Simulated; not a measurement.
# FeSnRu2, a composed functional: a self-consistent calculation at fixed positions

Program: an electronic-structure code (development build), plane waves with its own PAW datasets. The cell matches entry 1523355 of the Crystallography Open Database, at 0.985 times its volume per atom.

## Input

Lengths are in Å, energies in eV and positions fractional. Keys for the starting density, mixing and convergence are left out.

```yaml
crystal:
  lattice:
    - [0.0, 3.085539, 3.085539]
    - [3.085539, 0.0, 3.085539]
    - [3.085539, 3.085539, 0.0]
  atoms:
    - { symbol: Fe, position: [0.0, 0.0, 0.0], spin: 4.0 }
    - { symbol: Sn, position: [0.5, 0.5, 0.5] }
    - { symbol: Ru, position: [0.25, 0.25, 0.25], spin: 2.0 }
    - { symbol: Ru, position: [0.75, 0.75, 0.75], spin: 2.0 }
kpoints:
  mp_grid: { grid: [3, 3, 3], shift: [0, 0, 0] }
magnetization:
  spin_polarized: true
scf:
  occupations: { method: gaussian, width: 0.0393 }
  lower_state_search: full
hamiltonian:
  pseudopotentials: { kind: paw }
  xc: { exchange: pbesol, correlation: pbesol, exx: { coeff: 0.399 } }
basis:
  ecutwfc: 420
```

## Result

The hybrid ran on the mesh above. Its free energy and density were then corrected to a 5×5×5 mesh, by adding the change that a PBEsol run showed between the two meshes.

- Free energy: -22145.0980 eV per cell, -5536.2745 eV per atom (its zero depends on the PAW datasets)
- Valence electrons: 62
- Spin: collinear
- Total spin moment of the cell: about 4.1 μB

Electrons near each atom are the smooth valence density's integral over a sphere (radii in Å: Fe 1.40, Sn 1.40, Ru 1.40). The spheres may overlap, only waves up to 11 Å⁻¹ are summed, and the values aren't ionic charges. The spin moments are the program's own, from other spheres that don't overlap.

| Atom | Electrons | Spin moment, μB |
|---|---|---|
| Fe 1 | 15.45 | 3.76 |
| Sn 2 | 12.67 | -0.05 |
| Ru 3 | 15.35 | 0.46 |
| Ru 4 | 15.35 | 0.46 |

Long-wave Fourier components of the smooth valence density, as its integral over the cell times exp(-iG·r), in electrons:

| h k l | d, Å | Re | Im |
|---|---|---|---|
| 0 0 1 | 3.563 | 2.99 | 0.00 |
| 0 1 0 | 3.563 | 2.99 | 0.00 |
| 1 0 0 | 3.563 | 2.99 | 0.00 |
| 1 1 1 | 3.563 | 2.99 | 0.00 |
| 0 1 1 | 3.086 | -0.10 | 0.00 |
| 1 0 1 | 3.086 | -0.10 | 0.00 |
| 1 1 0 | 3.086 | -0.10 | 0.00 |
| 0 1 -1 | 2.182 | 28.0 | 0.00 |
| 1 0 -1 | 2.182 | 28.0 | 0.00 |
| 1 1 2 | 2.182 | 28.0 | 0.00 |
| 1 -1 0 | 2.182 | 28.0 | 0.00 |
| 1 2 1 | 2.182 | 28.0 | 0.00 |
| 2 1 1 | 2.182 | 28.0 | 0.00 |
| 0 1 2 | 1.861 | 3.01 | 0.00 |

This state isn't known to be the ground state.
